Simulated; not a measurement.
# B8As8Si, BLYP: a self-consistent calculation at fixed positions

Program: an electronic-structure code (development build), plane waves with its own PAW datasets. The cell is a crystal's, with a point defect. It was generated, and needn't be a real material.

## Input

Lengths are in Å, energies in eV and positions fractional. Keys for the starting density, mixing and convergence are left out.

```yaml
crystal:
  lattice:
    - [-0.010248, 4.766615, 4.736773]
    - [4.692651, 4.767628, -0.01126]
    - [-2.374583, 4.801516, -2.398163]
  atoms:
    - { symbol: B, position: [0.006068, 0.002239, 0.975088] }
    - { symbol: B, position: [0.49945, 0.999877, 0.998445] }
    - { symbol: B, position: [0.517574, 0.490319, 0.994271] }
    - { symbol: B, position: [0.734916, 0.727345, 0.502927] }
    - { symbol: B, position: [0.028291, 0.513308, 0.991308] }
    - { symbol: B, position: [0.261395, 0.753493, 0.50041] }
    - { symbol: B, position: [0.251548, 0.267328, 0.503581] }
    - { symbol: B, position: [0.754073, 0.237033, 0.522688] }
    - { symbol: As, position: [0.15684, 0.201946, 0.88269] }
    - { symbol: As, position: [0.672805, 0.171816, 0.915492] }
    - { symbol: As, position: [0.678003, 0.692701, 0.887179] }
    - { symbol: As, position: [0.901207, 0.935189, 0.378483] }
    - { symbol: As, position: [0.175339, 0.684934, 0.8763] }
    - { symbol: As, position: [0.430352, 0.952014, 0.36242] }
    - { symbol: As, position: [0.454114, 0.425314, 0.371707] }
    - { symbol: As, position: [0.951086, 0.440205, 0.374886] }
    - { symbol: Si, position: [0.060852, 0.063482, 0.673571] }
kpoints:
  mp_grid: { grid: [3, 3, 3], shift: [0.5, 0.5, 0.5] }
magnetization:
  spin_polarized: false
scf:
  occupations: { method: fermi_dirac }
  lower_state_search: "off"
hamiltonian:
  pseudopotentials: { kind: paw }
  xc: blyp
basis:
  ecutwfc: 420
```

## Result

- Free energy: -40808.7013 eV per cell, -2400.5118 eV per atom (its zero depends on the PAW datasets)
- Energy extrapolated to zero smearing: -40808.6391 eV per cell
- Valence electrons: 148
- k-points at the start of the run: 14
- Spin: not polarised

Electrons near each atom are the smooth valence density's integral over a sphere (radii in Å: B 1.15, As 1.40, Si 1.40). The spheres may overlap, only waves up to 11 Å⁻¹ are summed, and the values aren't ionic charges.

| Atom | Electrons |
|---|---|
| B 1 | 3.73 |
| B 2 | 3.30 |
| B 3 | 3.13 |
| B 4 | 3.16 |
| B 5 | 3.40 |
| B 6 | 3.06 |
| B 7 | 3.27 |
| B 8 | 3.11 |
| As 9 | 14.94 |
| As 10 | 14.91 |
| As 11 | 14.61 |
| As 12 | 14.46 |
| As 13 | 15.06 |
| As 14 | 14.76 |
| As 15 | 14.62 |
| As 16 | 14.76 |
| Si 17 | 5.08 |

Long-wave Fourier components of the smooth valence density, as its integral over the cell times exp(-iG·r), in electrons:

| h k l | d, Å | Re | Im |
|---|---|---|---|
| 1 0 0 | 5.720 | 2.33 | 1.77 |
| 0 1 0 | 5.681 | 3.18 | -2.47 |
| 0 0 1 | 5.515 | 2.71 | -1.05 |
| 1 1 0 | 5.462 | -2.95 | 2.45 |
| 1 1 1 | 4.784 | 4.00 | 3.73 |
| 0 1 1 | 4.382 | -1.76 | 0.69 |
| 1 0 1 | 4.363 | 2.59 | 6.46 |
| 1 0 -1 | 3.667 | -3.69 | -4.85 |
| 0 1 -1 | 3.636 | 2.21 | 0.04 |
| 1 1 -1 | 3.350 | -2.16 | -2.11 |
| 1 -1 0 | 3.341 | 0.76 | 3.23 |
| 2 1 1 | 3.220 | 8.53 | 5.03 |
| 1 2 1 | 3.214 | 1.11 | 0.28 |
| 2 1 0 | 3.208 | -7.21 | -1.43 |

This state isn't known to be the ground state.
